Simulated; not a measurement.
# Sn2Lu2Zn2, a composed functional: a self-consistent calculation at fixed positions

Program: an electronic-structure code (development build), plane waves with its own PAW datasets. The cell is a known structure type with other elements put in, at an estimated volume. It was generated, and needn't be a real material.

## Input

Lengths are in Å, energies in eV and positions fractional. Keys for the starting density, mixing and convergence are left out.

```yaml
crystal:
  lattice:
    - [4.467886, 0.0, 0.0]
    - [-2.233943, 3.869305, 0.0]
    - [0.0, 0.0, 6.971251]
  atoms:
    - { symbol: Sn, position: [0.3333, 0.6667, 0.279] }
    - { symbol: Sn, position: [0.6666, 0.3333, 0.779] }
    - { symbol: Lu, position: [0.0, 0.0, 0.0] }
    - { symbol: Lu, position: [0.0, 0.0, 0.5] }
    - { symbol: Zn, position: [0.3333, 0.6667, 0.685] }
    - { symbol: Zn, position: [0.6666, 0.3333, 0.185] }
kpoints:
  mp_grid: { grid: [5, 5, 3], shift: [0.0, 0.0, 0.5] }
magnetization:
  spin_polarized: false
scf:
  occupations: { method: fermi_dirac }
  lower_state_search: "off"
hamiltonian:
  pseudopotentials: { kind: paw }
  xc: { exchange: slater, correlation: vwn5 }
basis:
  ecutwfc: 420
```

## Result

- Free energy: -47243.7573 eV per cell, -7873.9596 eV per atom (its zero depends on the PAW datasets)
- Energy extrapolated to zero smearing: -47243.7049 eV per cell
- Valence electrons: 102
- k-points at the start of the run: 24
- Spin: not polarised

Electrons near each atom are the smooth valence density's integral over a sphere (radii in Å: Sn 1.40, Lu 1.40, Zn 1.40). The spheres may overlap, only waves up to 11 Å⁻¹ are summed, and the values aren't ionic charges.

| Atom | Electrons |
|---|---|
| Sn 1 | 12.54 |
| Sn 2 | 12.54 |
| Lu 3 | 22.98 |
| Lu 4 | 22.98 |
| Zn 5 | 11.52 |
| Zn 6 | 11.52 |

Long-wave Fourier components of the smooth valence density, as its integral over the cell times exp(-iG·r), in electrons:

| h k l | d, Å | Re | Im |
|---|---|---|---|
| 0 1 0 | 3.869 | 19.7 | 0.00 |
| 1 0 0 | 3.869 | 19.6 | -0.01 |
| 1 -1 0 | 3.869 | 19.6 | -0.01 |
| 0 0 2 | 3.486 | 7.43 | -6.76 |
| 0 1 1 | 3.383 | 1.07 | -9.01 |
| 0 1 -1 | 3.383 | -1.07 | -9.01 |
| 1 0 1 | 3.383 | -1.07 | 9.01 |
| 1 0 -1 | 3.383 | 1.07 | 9.01 |
| 1 -1 1 | 3.383 | 1.07 | -9.01 |
| 1 -1 -1 | 3.383 | -1.07 | -9.01 |
| 0 1 2 | 2.590 | 43.0 | 3.09 |
| 0 1 -2 | 2.590 | 43.0 | -3.09 |
| 1 0 2 | 2.590 | 43.0 | 3.10 |
| 1 0 -2 | 2.590 | 43.0 | -3.09 |

This state isn't known to be the ground state.
